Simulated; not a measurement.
# Hf2Cl2Te2, PBE: a self-consistent calculation at fixed positions

Program: an electronic-structure code (development build), plane waves with its own PAW datasets. The cell is a known structure type with other elements put in, then strained and with its atoms displaced. It was generated, and needn't be a real material.

## Input

Lengths are in Å, energies in eV and positions fractional. Keys for the starting density, mixing and convergence are left out.

```yaml
crystal:
  lattice:
    - [3.881793, 0.021803, -0.010425]
    - [0.021803, 3.885322, 0.022676]
    - [-0.027639, 0.060118, 10.293118]
  atoms:
    - { symbol: Hf, position: [0.021285, 0.495808, 0.224148] }
    - { symbol: Hf, position: [0.504533, 0.002394, 0.802522] }
    - { symbol: Cl, position: [0.994614, 0.007166, 0.002691] }
    - { symbol: Cl, position: [0.486493, 0.515528, 0.996772] }
    - { symbol: Te, position: [0.00683, 0.483575, 0.640372] }
    - { symbol: Te, position: [0.490843, 0.001424, 0.35232] }
kpoints:
  mp_grid: { grid: [5, 5, 2], shift: [0.5, 0.5, 0.5] }
magnetization:
  spin_polarized: false
scf:
  occupations: { method: fermi_dirac, width: 0.1378 }
  lower_state_search: "off"
hamiltonian:
  pseudopotentials: { kind: paw }
  xc: pbe
basis:
  ecutwfc: 420
```

## Result

- Free energy: -47564.6078 eV per cell, -7927.4346 eV per atom (its zero depends on the PAW datasets)
- Energy extrapolated to zero smearing: -47564.4861 eV per cell
- Valence electrons: 98
- k-points at the start of the run: 25
- Spin: not polarised

Electrons near each atom are the smooth valence density's integral over a sphere (radii in Å: Hf 1.40, Cl 1.28, Te 1.40). The spheres may overlap, only waves up to 11 Å⁻¹ are summed, and the values aren't ionic charges.

| Atom | Electrons |
|---|---|
| Hf 1 | 23.66 |
| Hf 2 | 23.61 |
| Cl 3 | 6.30 |
| Cl 4 | 6.31 |
| Te 5 | 14.04 |
| Te 6 | 14.13 |

Long-wave Fourier components of the smooth valence density, as its integral over the cell times exp(-iG·r), in electrons:

| h k l | d, Å | Re | Im |
|---|---|---|---|
| 0 0 1 | 10.293 | 6.52 | -1.41 |
| 0 0 2 | 5.146 | -33.5 | 6.26 |
| 0 1 0 | 3.885 | 0.06 | -1.88 |
| 1 0 0 | 3.882 | -0.13 | -3.49 |
| 0 1 1 | 3.649 | 4.06 | 20.8 |
| 1 0 -1 | 3.639 | -0.32 | 20.3 |
| 1 0 1 | 3.625 | -6.73 | -19.8 |
| 0 1 -1 | 3.621 | 2.93 | -19.1 |
| 0 0 3 | 3.431 | 2.95 | 7.70 |
| 0 1 2 | 3.118 | 1.04 | 36.0 |
| 1 0 -2 | 3.107 | -0.90 | 37.3 |
| 1 0 2 | 3.091 | -2.67 | -33.3 |
| 0 1 -2 | 3.083 | 2.84 | -33.6 |
| 1 1 0 | 2.761 | -43.6 | 1.46 |

This state isn't known to be the ground state.
